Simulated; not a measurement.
# LuO6RuBa2, ωPBEh: a self-consistent calculation at fixed positions

Program: an electronic-structure code (development build), plane waves with its own PAW datasets. The cell is strained, with displaced atoms. It was generated, and needn't be a real material.

## Input

Lengths are in Å, energies in eV and positions fractional. Keys for the starting density, mixing and convergence are left out.

```yaml
crystal:
  lattice:
    - [-0.015026, 4.019594, 4.099537]
    - [4.089259, -0.023862, 4.108372]
    - [4.094559, 4.03373, -0.029162]
  atoms:
    - { symbol: Lu, position: [0.995788, 0.998767, 0.002354] }
    - { symbol: O, position: [0.739304, 0.257835, 0.267186] }
    - { symbol: O, position: [0.272761, 0.734518, 0.259675] }
    - { symbol: O, position: [0.248367, 0.741012, 0.735724] }
    - { symbol: O, position: [0.716432, 0.260644, 0.748027] }
    - { symbol: O, position: [0.263126, 0.263195, 0.733992] }
    - { symbol: O, position: [0.709604, 0.736331, 0.279957] }
    - { symbol: Ru, position: [0.491304, 0.507889, 0.50511] }
    - { symbol: Ba, position: [0.254961, 0.251266, 0.244694] }
    - { symbol: Ba, position: [0.748557, 0.747438, 0.758334] }
kpoints:
  mp_grid: { grid: [2, 2, 2], shift: [0, 0, 0] }
magnetization:
  spin_polarized: false
scf:
  occupations: { method: fermi_dirac, width: 0.0413 }
hamiltonian:
  pseudopotentials: { kind: paw }
  xc: wpbeh
basis:
  ecutwfc: 420
```

## Result

The hybrid ran on the mesh above. Its free energy and density were then corrected to a 4×4×4 mesh, by adding the change that a PBE run showed between the two meshes.

- Free energy: -35914.9904 eV per cell, -3591.4990 eV per atom (its zero depends on the PAW datasets)
- Valence electrons: 97
- k-points at the start of the run: 8
- Spin: not polarised

Electrons near each atom are the smooth valence density's integral over a sphere (radii in Å: Lu 1.40, O 0.95, Ru 1.40, Ba 1.40). The spheres may overlap, only waves up to 11 Å⁻¹ are summed, and the values aren't ionic charges.

| Atom | Electrons |
|---|---|
| Lu 1 | 23.30 |
| O 2 | 5.74 |
| O 3 | 5.78 |
| O 4 | 5.78 |
| O 5 | 5.78 |
| O 6 | 5.75 |
| O 7 | 5.78 |
| Ru 8 | 16.34 |
| Ba 9 | 7.39 |
| Ba 10 | 7.39 |

Long-wave Fourier components of the smooth valence density, as its integral over the cell times exp(-iG·r), in electrons:

| h k l | d, Å | Re | Im |
|---|---|---|---|
| 0 0 1 | 4.736 | 5.89 | 0.18 |
| 0 1 0 | 4.728 | 5.87 | 0.70 |
| 1 0 0 | 4.714 | 4.13 | -0.36 |
| 1 1 1 | 4.691 | 4.34 | 0.55 |
| 1 1 0 | 4.118 | 31.7 | 0.89 |
| 0 1 1 | 4.099 | 31.2 | -1.51 |
| 1 0 1 | 4.038 | 31.5 | 1.36 |
| 1 0 -1 | 2.913 | 23.9 | 0.47 |
| 1 2 1 | 2.898 | 23.7 | -0.67 |
| 0 1 -1 | 2.897 | 23.9 | -0.32 |
| 1 -1 0 | 2.880 | 23.5 | 1.43 |
| 1 1 2 | 2.873 | 23.5 | -0.83 |
| 2 1 1 | 2.870 | 23.9 | -0.12 |
| 1 1 -1 | 2.487 | 10.0 | 0.87 |

This state isn't known to be the ground state.
